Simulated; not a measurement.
# OsI2, a composed functional: a self-consistent calculation at fixed positions

Program: an electronic-structure code (development build), plane waves with its own PAW datasets. The cell is a known structure type with other elements put in, at an estimated volume. It was generated, and needn't be a real material.

## Input

Lengths are in Å, energies in eV and positions fractional. Keys for the starting density, mixing and convergence are left out.

```yaml
crystal:
  lattice:
    - [3.918597, 0.0, 0.0]
    - [-1.959299, 3.393606, 0.0]
    - [-1.959299, 1.131202, 6.582971]
  atoms:
    - { symbol: Os, position: [0.0, 0.0, 0.0] }
    - { symbol: I, position: [0.25, 0.75, 0.75] }
    - { symbol: I, position: [0.75, 0.25, 0.25] }
kpoints:
  mp_grid: { grid: [5, 5, 3], shift: [0.5, 0.5, 0.0] }
magnetization:
  spin_polarized: false
scf:
  occupations: { method: cold, width: 0.1625 }
  lower_state_search: "off"
hamiltonian:
  pseudopotentials: { kind: paw }
  xc: { exchange: { slater: 0.58, rpw86: 0.42 }, correlation: vwn5 }
basis:
  ecutwfc: 420
```

## Result

- Free energy: -26238.2392 eV per cell, -8746.0797 eV per atom (its zero depends on the PAW datasets)
- Energy extrapolated to zero smearing: -26238.2392 eV per cell
- Valence electrons: 50
- k-points at the start of the run: 24
- Spin: not polarised

Electrons near each atom are the smooth valence density's integral over a sphere (radii in Å: Os 1.40, I 1.40). The spheres may overlap, only waves up to 11 Å⁻¹ are summed, and the values aren't ionic charges.

| Atom | Electrons |
|---|---|
| Os 1 | 14.69 |
| I 2 | 15.13 |
| I 3 | 15.13 |

Long-wave Fourier components of the smooth valence density, as the integral over the cell of the density times exp(-iG·r), in electrons:

| h k l | d, Å | Re | Im |
|---|---|---|---|
| 0 0 1 | 6.583 | 14.1 | 0.00 |
| 1 0 0 | 3.345 | 10.1 | 0.00 |
| 0 1 0 | 3.345 | 10.1 | 0.00 |
| 1 -1 -1 | 3.345 | 10.1 | 0.00 |
| 0 0 2 | 3.292 | -11.7 | 0.00 |
| 0 1 1 | 3.209 | -11.6 | 0.00 |
| 1 0 -1 | 3.209 | -11.6 | 0.00 |
| 1 -1 0 | 3.209 | -11.6 | 0.00 |
| 0 1 -1 | 2.797 | 27.3 | 0.00 |
| 1 0 1 | 2.797 | 27.3 | 0.00 |
| 1 -1 -2 | 2.797 | 27.3 | 0.00 |
| 0 1 2 | 2.574 | 7.65 | 0.00 |
| 1 0 -2 | 2.574 | 7.65 | 0.00 |
| 1 -1 1 | 2.574 | 7.65 | 0.00 |

This state isn't known to be the ground state.
